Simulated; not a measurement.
# Zn4As2O10, RPBE: a self-consistent calculation at fixed positions

Program: an electronic-structure code (development build), plane waves with its own PAW datasets. The cell is strained, with displaced atoms. It was generated, and needn't be a real material.

## Input

Lengths are in Å, energies in eV and positions fractional. Keys for the starting density, mixing and convergence are left out.

```yaml
crystal:
  lattice:
    - [5.843927, -0.002505, -0.051329]
    - [1.533313, 6.62156, -0.034864]
    - [-0.274682, -1.455956, 5.511686]
  atoms:
    - { symbol: Zn, position: [0.74233, 0.499724, 0.414961] }
    - { symbol: Zn, position: [0.26968, 0.49606, 0.606931] }
    - { symbol: Zn, position: [0.276099, 0.17435, 0.004526] }
    - { symbol: Zn, position: [0.746987, 0.819373, 0.976266] }
    - { symbol: As, position: [0.760654, 0.267754, 0.820059] }
    - { symbol: As, position: [0.257628, 0.714918, 0.169692] }
    - { symbol: O, position: [0.025789, 0.137417, 0.755587] }
    - { symbol: O, position: [0.975305, 0.856216, 0.226015] }
    - { symbol: O, position: [0.620283, 0.125577, 0.94338] }
    - { symbol: O, position: [0.37309, 0.87282, 0.043206] }
    - { symbol: O, position: [0.616494, 0.341893, 0.591134] }
    - { symbol: O, position: [0.396235, 0.65666, 0.422419] }
    - { symbol: O, position: [0.259593, 0.489046, 0.969164] }
    - { symbol: O, position: [0.76618, 0.498133, 0.05267] }
    - { symbol: O, position: [0.099853, 0.305017, 0.356266] }
    - { symbol: O, position: [0.899311, 0.687333, 0.636919] }
kpoints:
  mp_grid: { grid: [3, 3, 3], shift: [0.0, 0.0, 0.5] }
magnetization:
  spin_polarized: false
scf:
  occupations: { method: fermi_dirac }
  lower_state_search: "off"
hamiltonian:
  pseudopotentials: { kind: paw }
  xc: rpbe
basis:
  ecutwfc: 420
```

## Result

- Free energy: -28705.8002 eV per cell, -1794.1125 eV per atom (its zero depends on the PAW datasets)
- Energy extrapolated to zero smearing: -28705.6226 eV per cell
- Valence electrons: 138
- k-points at the start of the run: 14
- Spin: not polarised

Electrons near each atom are the smooth valence density's integral over a sphere (radii in Å: Zn 1.40, As 1.40, O 0.95). The spheres may overlap, only waves up to 11 Å⁻¹ are summed, and the values aren't ionic charges.

| Atom | Electrons |
|---|---|
| Zn 1 | 11.75 |
| Zn 2 | 11.47 |
| Zn 3 | 11.40 |
| Zn 4 | 11.42 |
| As 5 | 16.99 |
| As 6 | 16.70 |
| O 7 | 5.84 |
| O 8 | 5.73 |
| O 9 | 5.82 |
| O 10 | 5.77 |
| O 11 | 5.89 |
| O 12 | 5.81 |
| O 13 | 5.84 |
| O 14 | 5.70 |
| O 15 | 5.44 |
| O 16 | 5.51 |

Long-wave Fourier components of the smooth valence density, as its integral over the cell times exp(-iG·r), in electrons:

| h k l | d, Å | Re | Im |
|---|---|---|---|
| 0 1 0 | 6.397 | -22.9 | -0.71 |
| 1 0 0 | 5.694 | 0.45 | 0.35 |
| 0 0 1 | 5.504 | 20.8 | 2.83 |
| 0 1 -1 | 4.836 | 0.97 | -0.60 |
| 1 1 0 | 4.806 | 13.0 | 0.38 |
| 1 1 -1 | 4.022 | -0.98 | 2.48 |
| 1 0 1 | 3.964 | -21.7 | -2.11 |
| 1 0 -1 | 3.951 | 12.4 | -1.90 |
| 1 -1 0 | 3.856 | -5.12 | 0.54 |
| 0 1 1 | 3.723 | 50.9 | 1.95 |
| 1 -1 1 | 3.422 | -9.52 | 0.66 |
| 1 1 1 | 3.319 | -20.7 | 2.80 |
| 0 2 0 | 3.198 | -15.6 | -1.73 |
| 0 2 -1 | 3.141 | -22.1 | 0.65 |

This state isn't known to be the ground state.
